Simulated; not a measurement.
# Co2InNd2, PBE: a self-consistent calculation at fixed positions

Program: an electronic-structure code (development build), plane waves with its own PAW datasets. The cell is a known structure type with other elements put in, then strained and with its atoms displaced. It was generated, and needn't be a real material.

## Input

Lengths are in Å, energies in eV and positions fractional. Keys for the starting density, mixing and convergence are left out.

```yaml
crystal:
  lattice:
    - [-2.217582, 2.900919, 4.33677]
    - [4.357254, 0.058533, -0.075178]
    - [2.296128, 2.905271, -4.301834]
  atoms:
    - { symbol: Co, position: [0.738364, 0.478038, 0.752096] }
    - { symbol: Co, position: [0.289412, 0.504825, 0.296205] }
    - { symbol: In, position: [0.019967, 0.994942, 0.014407] }
    - { symbol: Nd, position: [0.32968, 0.827559, 0.708653] }
    - { symbol: Nd, position: [0.705859, 0.205108, 0.300733] }
kpoints:
  mp_grid: { grid: [4, 5, 4], shift: [0.0, 0.0, 0.0] }
magnetization:
  spin_polarized: false
scf:
  occupations: { method: fermi_dirac }
  lower_state_search: "off"
hamiltonian:
  pseudopotentials: { kind: paw }
  xc: pbe
basis:
  ecutwfc: 420
```

## Result

- Free energy: -30510.0822 eV per cell, -6102.0164 eV per atom (its zero depends on the PAW datasets)
- Energy extrapolated to zero smearing: -30509.5146 eV per cell
- Valence electrons: 75
- k-points at the start of the run: 42
- Spin: not polarised

Electrons near each atom are the smooth valence density's integral over a sphere (radii in Å: Co 1.39, In 1.40, Nd 1.40). The spheres may overlap, only waves up to 11 Å⁻¹ are summed, and the values aren't ionic charges.

| Atom | Electrons |
|---|---|
| Co 1 | 16.53 |
| Co 2 | 16.53 |
| In 3 | 11.66 |
| Nd 4 | 11.58 |
| Nd 5 | 11.57 |

Long-wave Fourier components of the smooth valence density, as its integral over the cell times exp(-iG·r), in electrons:

| h k l | d, Å | Re | Im |
|---|---|---|---|
| 1 0 0 | 4.833 | -2.21 | -0.02 |
| 0 0 1 | 4.775 | 0.38 | -0.13 |
| 1 0 -1 | 4.279 | 24.4 | 2.76 |
| 1 -1 -1 | 3.938 | -14.0 | -0.82 |
| 0 1 0 | 3.826 | -12.5 | -1.89 |
| 0 1 1 | 3.530 | -0.86 | 0.96 |
| 1 -1 0 | 3.438 | -4.91 | -1.48 |
| 1 0 1 | 2.902 | -3.46 | 2.28 |
| 1 -1 -2 | 2.752 | 21.4 | 1.42 |
| 2 -1 -1 | 2.729 | 18.0 | -2.32 |
| 1 1 0 | 2.695 | 20.4 | -2.54 |
| 0 1 -1 | 2.634 | 16.3 | 0.45 |
| 2 0 -1 | 2.574 | 11.2 | -2.71 |
| 1 0 -2 | 2.547 | 12.3 | -0.67 |

This state isn't known to be the ground state.
